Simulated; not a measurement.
# Tl4Pb2Hf2S8, r2SCAN: a self-consistent calculation at fixed positions

Program: an electronic-structure code (development build), plane waves with its own PAW datasets. The cell is strained, with displaced atoms. It was generated, and needn't be a real material.

## Input

Lengths are in Å, energies in eV and positions fractional. Keys for the starting density, mixing and convergence are left out.

```yaml
crystal:
  lattice:
    - [-0.000544, 8.088096, 0.009445]
    - [7.610128, -4.044559, -0.013085]
    - [2.185079, -0.00742, -6.233726]
  atoms:
    - { symbol: Tl, position: [0.629507, 0.489691, 0.776414] }
    - { symbol: Tl, position: [0.131354, 0.50161, 0.718626] }
    - { symbol: Tl, position: [0.38595, 0.510645, 0.225195] }
    - { symbol: Tl, position: [0.884945, 0.512406, 0.267373] }
    - { symbol: Pb, position: [0.628931, 0.994819, 0.756058] }
    - { symbol: Pb, position: [0.381709, 0.9955, 0.25463] }
    - { symbol: Hf, position: [0.118627, 0.009378, 0.739705] }
    - { symbol: Hf, position: [0.885633, 0.002547, 0.24872] }
    - { symbol: S, position: [0.196805, 0.193839, 0.003818] }
    - { symbol: S, position: [0.02398, 0.824594, 0.495302] }
    - { symbol: S, position: [0.802395, 0.810531, 0.002159] }
    - { symbol: S, position: [0.996269, 0.196759, 0.480522] }
    - { symbol: S, position: [0.440798, 0.21609, 0.519823] }
    - { symbol: S, position: [0.235267, 0.792431, 0.961227] }
    - { symbol: S, position: [0.559279, 0.776799, 0.462611] }
    - { symbol: S, position: [0.77499, 0.21403, 0.040014] }
kpoints:
  mp_grid: { grid: [3, 3, 3], shift: [0.0, 0.0, 0.0] }
magnetization:
  spin_polarized: false
scf:
  occupations: { method: fermi_dirac }
  lower_state_search: "off"
hamiltonian:
  pseudopotentials: { kind: paw }
  xc: r2scan
basis:
  ecutwfc: 500
```

## Result

- Free energy: -108404.9984 eV per cell, -6775.3124 eV per atom (its zero depends on the PAW datasets)
- Energy extrapolated to zero smearing: -108404.9982 eV per cell
- Valence electrons: 180
- k-points at the start of the run: 14
- Spin: not polarised

Electrons near each atom are the smooth valence density's integral over a sphere (radii in Å: Tl 1.40, Pb 1.40, Hf 1.40, S 1.32). The spheres may overlap, only waves up to 11 Å⁻¹ are summed, and the values aren't ionic charges.

| Atom | Electrons |
|---|---|
| Tl 1 | 11.18 |
| Tl 2 | 11.19 |
| Tl 3 | 11.21 |
| Tl 4 | 11.19 |
| Pb 5 | 11.89 |
| Pb 6 | 11.91 |
| Hf 7 | 23.98 |
| Hf 8 | 24.08 |
| S 9 | 5.46 |
| S 10 | 5.51 |
| S 11 | 5.48 |
| S 12 | 5.50 |
| S 13 | 5.38 |
| S 14 | 5.36 |
| S 15 | 5.37 |
| S 16 | 5.39 |

Long-wave Fourier components of the smooth valence density, as its integral over the cell times exp(-iG·r), in electrons:

| h k l | d, Å | Re | Im |
|---|---|---|---|
| 0 1 0 | 7.179 | 39.0 | -0.37 |
| 1 0 0 | 7.049 | 23.1 | -0.65 |
| 1 -1 0 | 7.045 | 24.1 | 1.60 |
| 0 0 1 | 6.231 | -1.13 | -1.79 |
| 0 1 1 | 5.743 | 0.75 | -0.15 |
| 1 -1 -1 | 5.104 | -17.0 | 0.52 |
| 1 0 1 | 5.093 | 15.1 | 2.64 |
| 1 0 -1 | 4.335 | -18.5 | 3.20 |
| 1 -1 1 | 4.327 | 15.8 | 1.63 |
| 1 1 0 | 4.120 | 17.8 | -1.82 |
| 1 -2 0 | 4.118 | 19.1 | 3.47 |
| 0 1 -1 | 4.083 | -2.75 | 0.40 |
| 2 -1 0 | 4.044 | 2.32 | 0.17 |
| 1 -2 -1 | 4.004 | -18.2 | -0.99 |

This state isn't known to be the ground state.
